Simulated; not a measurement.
# CuO4Y2, a composed functional: a self-consistent calculation at fixed positions

Program: an electronic-structure code (development build), plane waves with its own PAW datasets. The cell is a known structure type with other elements put in, at an estimated volume. It was generated, and needn't be a real material.

## Input

Lengths are in Å, energies in eV and positions fractional. Keys for the starting density, mixing and convergence are left out.

```yaml
crystal:
  lattice:
    - [0.0, 3.808873, 0.0]
    - [3.808873, 0.0, 0.0]
    - [1.904436, 1.904436, -5.812152]
  atoms:
    - { symbol: Cu, position: [0.0, 0.0, 0.0] }
    - { symbol: O, position: [0.5, 0.0, 0.0] }
    - { symbol: O, position: [0.0, 0.5, 0.0] }
    - { symbol: O, position: [0.75, 0.25, 0.5] }
    - { symbol: O, position: [0.25, 0.75, 0.5] }
    - { symbol: "Y", position: [0.34916, 0.34916, 0.30168] }
    - { symbol: "Y", position: [0.65084, 0.65084, 0.69832] }
kpoints:
  mp_grid: { grid: [5, 5, 3], shift: [0.0, 0.0, 0.5] }
magnetization:
  spin_polarized: false
scf:
  occupations: { method: fermi_dirac, width: 0.0752 }
  lower_state_search: "off"
hamiltonian:
  pseudopotentials: { kind: paw }
  xc:
    exchange: { pbe: { weight: 1.0, kappa: 0.671, mu: 0.1048 } }
    correlation: lyp
basis:
  ecutwfc: 420
```

## Result

- Free energy: -16364.9796 eV per cell, -2337.8542 eV per atom (its zero depends on the PAW datasets)
- Energy extrapolated to zero smearing: -16364.9747 eV per cell
- Valence electrons: 65
- k-points at the start of the run: 24
- Spin: not polarised

Electrons near each atom are the smooth valence density's integral over a sphere (radii in Å: Cu 1.40, O 0.95, Y 1.40). The spheres may overlap, only waves up to 11 Å⁻¹ are summed, and the values aren't ionic charges.

| Atom | Electrons |
|---|---|
| Cu 1 | 19.42 |
| O 2 | 5.69 |
| O 3 | 5.69 |
| O 4 | 5.75 |
| O 5 | 5.75 |
| Y 6 | 9.09 |
| Y 7 | 9.09 |

Long-wave Fourier components of the smooth valence density, as its integral over the cell times exp(-iG·r), in electrons:

| h k l | d, Å | Re | Im |
|---|---|---|---|
| 0 0 1 | 5.812 | 11.7 | 0.00 |
| 0 1 0 | 3.619 | 8.08 | 0.00 |
| 1 0 0 | 3.619 | 8.08 | 0.00 |
| 0 1 1 | 3.619 | 8.08 | 0.00 |
| 1 0 1 | 3.619 | 8.08 | 0.00 |
| 0 0 2 | 2.906 | 23.9 | 0.00 |
| 0 1 2 | 2.716 | 22.8 | 0.00 |
| 0 1 -1 | 2.716 | 22.8 | 0.00 |
| 1 0 2 | 2.716 | 22.8 | 0.00 |
| 1 0 -1 | 2.716 | 22.8 | 0.00 |
| 1 1 1 | 2.693 | 6.17 | 0.00 |
| 1 -1 0 | 2.693 | 6.17 | 0.00 |
| 1 1 0 | 2.444 | 10.6 | 0.00 |
| 1 1 2 | 2.444 | 10.6 | 0.00 |

This state isn't known to be the ground state.
